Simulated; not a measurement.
# O2Yb2S, HSE06: a self-consistent calculation at fixed positions

Program: an electronic-structure code (development build), plane waves with its own PAW datasets. The cell is a known structure type with other elements put in, at an estimated volume. It was generated, and needn't be a real material.

## Input

Lengths are in Å, energies in eV and positions fractional. Keys for the starting density, mixing and convergence are left out.

```yaml
crystal:
  lattice:
    - [1.872077, 3.242532, 0.0]
    - [-1.872077, 3.242532, 0.0]
    - [0.0, 0.0, 6.462448]
  atoms:
    - { symbol: O, position: [0.6667, 0.6666, 0.627], spin: 0.0 }
    - { symbol: O, position: [0.3333, 0.3334, 0.373], spin: 0.0 }
    - { symbol: Yb, position: [0.6667, 0.6666, 0.2803], spin: 1.0 }
    - { symbol: Yb, position: [0.3333, 0.3334, 0.7197], spin: -1.0 }
    - { symbol: S, position: [0.0, 0.0, 0.0], spin: 0.0 }
kpoints:
  mp_grid: { grid: [6, 6, 3], shift: [0, 0, 0] }
magnetization:
  spin_polarized: true
scf:
  occupations: { method: fermi_dirac, width: 0.0781 }
hamiltonian:
  pseudopotentials: { kind: paw }
  xc: hse06
basis:
  ecutwfc: 420
```

## Result

- Free energy: -29634.7318 eV per cell, -5926.9464 eV per atom (its zero depends on the PAW datasets)
- Energy extrapolated to zero smearing: -29634.7318 eV per cell
- Valence electrons: 66
- k-points at the start of the run: 34
- Spin: collinear
- Total spin moment of the cell: about 0.0 μB

Electrons near each atom are the smooth valence density's integral over a sphere (radii in Å: O 0.95, Yb 1.40, S 1.32). The spheres may overlap, only waves up to 11 Å⁻¹ are summed, and the values aren't ionic charges. The spin moments are the program's own, from other spheres that don't overlap.

| Atom | Electrons | Spin moment, μB |
|---|---|---|
| O 1 | 5.79 | 0.00 |
| O 2 | 5.79 | 0.00 |
| Yb 3 | 22.00 | 0.98 |
| Yb 4 | 22.00 | -0.98 |
| S 5 | 5.52 | 0.00 |

Long-wave Fourier components of the smooth valence density, as its integral over the cell times exp(-iG·r), in electrons:

| h k l | d, Å | Re | Im |
|---|---|---|---|
| 0 0 1 | 6.462 | -11.0 | 0.00 |
| 0 1 0 | 3.243 | -18.8 | 0.00 |
| 1 0 0 | 3.243 | -18.8 | 0.00 |
| 1 1 0 | 3.243 | -18.8 | 0.00 |
| 0 0 2 | 3.231 | -28.7 | 0.00 |
| 0 1 1 | 2.898 | 30.2 | 0.00 |
| 0 1 -1 | 2.898 | -12.7 | 0.00 |
| 1 0 1 | 2.898 | 30.2 | 0.00 |
| 1 0 -1 | 2.898 | -12.7 | 0.00 |
| 1 1 1 | 2.898 | -12.7 | 0.00 |
| 1 1 -1 | 2.898 | 30.2 | 0.00 |
| 0 1 2 | 2.289 | 11.6 | 0.00 |
| 0 1 -2 | 2.289 | 16.3 | 0.00 |
| 1 0 2 | 2.289 | 11.6 | 0.00 |

This state isn't known to be the ground state.
